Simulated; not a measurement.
# Zn2Al4O8, PBE: a self-consistent calculation at fixed positions

Program: an electronic-structure code (development build), plane waves with its own PAW datasets. The cell is strained, with displaced atoms. It was generated, and needn't be a real material.

## Input

Lengths are in Å, energies in eV and positions fractional. Keys for the starting density, mixing and convergence are left out.

```yaml
crystal:
  lattice:
    - [0.00155, 3.921477, 3.922099]
    - [3.920142, 0.001826, 3.921824]
    - [3.919925, 3.920984, 0.002043]
  atoms:
    - { symbol: Zn, position: [0.132014, 0.116534, 0.121542] }
    - { symbol: Zn, position: [0.925998, 0.848642, 0.897391] }
    - { symbol: Al, position: [0.507775, 0.487845, 0.503623] }
    - { symbol: Al, position: [0.057241, 0.481371, 0.484183] }
    - { symbol: Al, position: [0.49124, 0.515332, 0.976316] }
    - { symbol: Al, position: [0.492015, 0.005177, 0.490076] }
    - { symbol: O, position: [0.248661, 0.282622, 0.246027] }
    - { symbol: O, position: [0.255113, 0.742789, 0.741274] }
    - { symbol: O, position: [0.30098, 0.269246, 0.714646] }
    - { symbol: O, position: [0.712624, 0.302442, 0.720165] }
    - { symbol: O, position: [0.73955, 0.274202, 0.238055] }
    - { symbol: O, position: [0.748856, 0.72338, 0.709675] }
    - { symbol: O, position: [0.288919, 0.666762, 0.232407] }
    - { symbol: O, position: [0.757673, 0.741084, 0.271145] }
kpoints:
  mp_grid: { grid: [4, 4, 4], shift: [0.0, 0.0, 0.0] }
magnetization:
  spin_polarized: false
scf:
  occupations: { method: fermi_dirac }
  lower_state_search: "off"
hamiltonian:
  pseudopotentials: { kind: paw }
  xc: pbe
basis:
  ecutwfc: 420
```

## Result

- Free energy: -13336.4830 eV per cell, -952.6059 eV per atom (its zero depends on the PAW datasets)
- Energy extrapolated to zero smearing: -13336.4830 eV per cell
- Valence electrons: 84
- k-points at the start of the run: 36
- Spin: not polarised

Electrons near each atom are the smooth valence density's integral over a sphere (radii in Å: Zn 1.40, Al 1.40, O 0.95). The spheres may overlap, only waves up to 11 Å⁻¹ are summed, and the values aren't ionic charges.

| Atom | Electrons |
|---|---|
| Zn 1 | 12.55 |
| Zn 2 | 13.70 |
| Al 3 | 5.23 |
| Al 4 | 4.97 |
| Al 5 | 5.20 |
| Al 6 | 3.74 |
| O 7 | 5.98 |
| O 8 | 6.16 |
| O 9 | 6.00 |
| O 10 | 5.95 |
| O 11 | 5.90 |
| O 12 | 5.89 |
| O 13 | 6.07 |
| O 14 | 5.95 |

Long-wave Fourier components of the smooth valence density, as the integral over the cell of the density times exp(-iG·r), in electrons:

| h k l | d, Å | Re | Im |
|---|---|---|---|
| 1 1 1 | 4.529 | -5.03 | 2.40 |
| 1 0 0 | 4.526 | 8.27 | -2.89 |
| 0 1 0 | 4.526 | 1.97 | 0.96 |
| 0 0 1 | 4.526 | 8.99 | -1.21 |
| 1 1 0 | 3.921 | 2.06 | 2.98 |
| 1 0 1 | 3.920 | 4.44 | -4.48 |
| 0 1 1 | 3.919 | -0.06 | 1.38 |
| 2 1 1 | 2.773 | -14.2 | 6.87 |
| 1 2 1 | 2.773 | -18.5 | 5.69 |
| 1 1 2 | 2.772 | -15.8 | -0.12 |
| 0 1 -1 | 2.772 | 16.7 | 1.57 |
| 1 0 -1 | 2.771 | 16.3 | -1.89 |
| 1 -1 0 | 2.771 | 16.9 | -5.38 |
| 2 2 1 | 2.365 | -12.3 | 2.31 |

This state isn't known to be the ground state.
